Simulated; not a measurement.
# Mo8Pd4, a composed functional +U: a self-consistent calculation at fixed positions

Program: an electronic-structure code (development build), plane waves with its own PAW datasets. The cell is a slab in vacuum. It was generated, and needn't be a real material.

## Input

Lengths are in Å, energies in eV and positions fractional. Keys for the starting density, mixing and convergence are left out.

```yaml
crystal:
  lattice:
    - [5.260511, 0.0, 0.0]
    - [0.001577, 8.707462, 0.0]
    - [0.0, 0.0, 20.86939945]
  atoms:
    - { symbol: Mo, position: [0.312228, 0.228311, 0.54299579] }
    - { symbol: Mo, position: [0.764698, 0.745727, 0.4072949] }
    - { symbol: Mo, position: [0.053264, 0.24048, 0.44603088] }
    - { symbol: Mo, position: [0.304307, 0.765033, 0.41387002] }
    - { symbol: Mo, position: [0.798828, 0.237028, 0.54841414] }
    - { symbol: Mo, position: [0.500532, 0.732011, 0.52649201] }
    - { symbol: Pd, position: [0.511597, 0.064889, 0.44781189] }
    - { symbol: Pd, position: [0.021672, 0.53962, 0.51855398] }
    - { symbol: Pd, position: [0.555213, 0.430597, 0.44499556] }
    - { symbol: Pd, position: [0.032564, 0.916965, 0.51391987] }
    - { symbol: Mo, position: [0.540727, 0.021483, 0.58606867] }
    - { symbol: Mo, position: [0.545271, 0.471115, 0.5927051] }
kpoints:
  mp_grid: { grid: [4, 2, 1], shift: [0.0, 0.5, 0.0] }
magnetization:
  spin_polarized: false
scf:
  occupations: { method: fermi_dirac, width: 0.013 }
  lower_state_search: "off"
hamiltonian:
  pseudopotentials: { kind: paw }
  xc:
    exchange: { pbe: { weight: 1.0, kappa: 0.769, mu: 0.1704 } }
    correlation: pbe
  hubbard: { projectors: atomic, sites: [{ species: Mo, l: d, u_eff: 2.27 }] }
efield:
  axis: 3
  dipole_correction: true
basis:
  ecutwfc: 420
```

## Result

- Free energy: -67075.5499 eV per cell, -5589.6292 eV per atom (its zero depends on the PAW datasets)
- Energy extrapolated to zero smearing: -67075.5491 eV per cell
- Valence electrons: 184
- k-points at the start of the run: 4
- Spin: not polarised

Electrons near each atom are the smooth valence density's integral over a sphere (radii in Å: Mo 1.40, Pd 1.40). The spheres may overlap, only waves up to 11 Å⁻¹ are summed, and the values aren't ionic charges.

| Atom | Electrons |
|---|---|
| Mo 1 | 13.06 |
| Mo 2 | 12.43 |
| Mo 3 | 12.49 |
| Mo 4 | 12.54 |
| Mo 5 | 12.89 |
| Mo 6 | 12.42 |
| Pd 7 | 17.12 |
| Pd 8 | 16.99 |
| Pd 9 | 17.00 |
| Pd 10 | 17.01 |
| Mo 11 | 12.75 |
| Mo 12 | 12.49 |

Eigenvalues of the Hubbard occupation matrices (for one spin):

- Mo 1 4d: 0.59 0.62 0.68 0.69 0.73
- Mo 2 4d: 0.26 0.66 0.66 0.70 0.76
- Mo 3 4d: 0.53 0.57 0.60 0.65 0.73
- Mo 4 4d: 0.44 0.60 0.66 0.67 0.72
- Mo 5 4d: 0.57 0.58 0.68 0.69 0.76
- Mo 6 4d: 0.47 0.59 0.63 0.71 0.72
- Mo 11 4d: 0.42 0.57 0.64 0.74 0.77
- Mo 12 4d: 0.39 0.50 0.60 0.77 0.81

Long-wave Fourier components of the smooth valence density, as its integral over the cell times exp(-iG·r), in electrons:

| h k l | d, Å | Re | Im |
|---|---|---|---|
| 0 0 1 | 20.869 | -169 | -2.67 |
| 0 0 2 | 10.435 | 129 | 4.11 |
| 0 1 0 | 8.707 | 1.59 | -5.40 |
| 0 1 1 | 8.036 | 9.06 | 5.32 |
| 0 1 -1 | 8.036 | -12.4 | 7.22 |
| 0 0 3 | 6.957 | -77.1 | -3.60 |
| 0 1 2 | 6.686 | -14.5 | -6.58 |
| 0 1 -2 | 6.686 | 18.2 | -9.43 |
| 0 1 3 | 5.435 | 12.5 | 7.30 |
| 0 1 -3 | 5.435 | -16.1 | 9.84 |
| 1 0 0 | 5.261 | -25.4 | 4.32 |
| 0 0 4 | 5.217 | 27.9 | 1.08 |
| 1 0 1 | 5.101 | 19.0 | -4.99 |
| 1 0 -1 | 5.101 | 21.8 | -0.67 |

This state isn't known to be the ground state.
